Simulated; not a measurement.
# Cu2Os2Si2, r2SCAN: a self-consistent calculation at fixed positions

Program: an electronic-structure code (development build), plane waves with its own PAW datasets. The cell is a known structure type with other elements put in, at an estimated volume. It was generated, and needn't be a real material.

## Input

Lengths are in Å, energies in eV and positions fractional. Keys for the starting density, mixing and convergence are left out.

```yaml
crystal:
  lattice:
    - [3.776744, 0.0, 0.0]
    - [-1.888372, 3.270759, 0.0]
    - [0.0, 0.0, 6.783021]
  atoms:
    - { symbol: Cu, position: [0.3333, 0.6667, 0.25] }
    - { symbol: Cu, position: [0.6666, 0.3333, 0.75] }
    - { symbol: Os, position: [0.0, 0.0, 0.0] }
    - { symbol: Os, position: [0.0, 0.0, 0.5] }
    - { symbol: Si, position: [0.3333, 0.6667, 0.75] }
    - { symbol: Si, position: [0.6666, 0.3333, 0.25] }
kpoints:
  mp_grid: { grid: [6, 6, 3], shift: [0.0, 0.0, 0.0] }
magnetization:
  spin_polarized: false
scf:
  occupations: { method: fermi_dirac, width: 0.0167 }
  lower_state_search: "off"
hamiltonian:
  pseudopotentials: { kind: paw }
  xc: r2scan
basis:
  ecutwfc: 500
```

## Result

- Free energy: -37332.6742 eV per cell, -6222.1124 eV per atom (its zero depends on the PAW datasets)
- Energy extrapolated to zero smearing: -37332.6690 eV per cell
- Valence electrons: 78
- k-points at the start of the run: 26
- Spin: not polarised

Electrons near each atom are the smooth valence density's integral over a sphere (radii in Å: Cu 1.40, Os 1.40, Si 1.40). The spheres may overlap, only waves up to 11 Å⁻¹ are summed, and the values aren't ionic charges.

| Atom | Electrons |
|---|---|
| Cu 1 | 19.29 |
| Cu 2 | 19.29 |
| Os 3 | 14.68 |
| Os 4 | 14.68 |
| Si 5 | 3.86 |
| Si 6 | 3.86 |

Long-wave Fourier components of the smooth valence density, as its integral over the cell times exp(-iG·r), in electrons:

| h k l | d, Å | Re | Im |
|---|---|---|---|
| 0 0 2 | 3.392 | -12.9 | 0.00 |
| 0 1 0 | 3.271 | 3.29 | 0.00 |
| 1 0 0 | 3.271 | 3.28 | -0.01 |
| 1 -1 0 | 3.271 | 3.28 | -0.01 |
| 0 1 1 | 2.946 | 23.3 | 0.00 |
| 0 1 -1 | 2.946 | -23.3 | 0.00 |
| 1 0 1 | 2.946 | -23.3 | -0.01 |
| 1 0 -1 | 2.946 | 23.3 | 0.01 |
| 1 -1 1 | 2.946 | 23.3 | 0.01 |
| 1 -1 -1 | 2.946 | -23.3 | -0.01 |
| 0 1 2 | 2.354 | 26.5 | 0.00 |
| 0 1 -2 | 2.354 | 26.5 | 0.00 |
| 1 0 2 | 2.354 | 26.5 | 0.00 |
| 1 0 -2 | 2.354 | 26.5 | 0.00 |

This state isn't known to be the ground state.
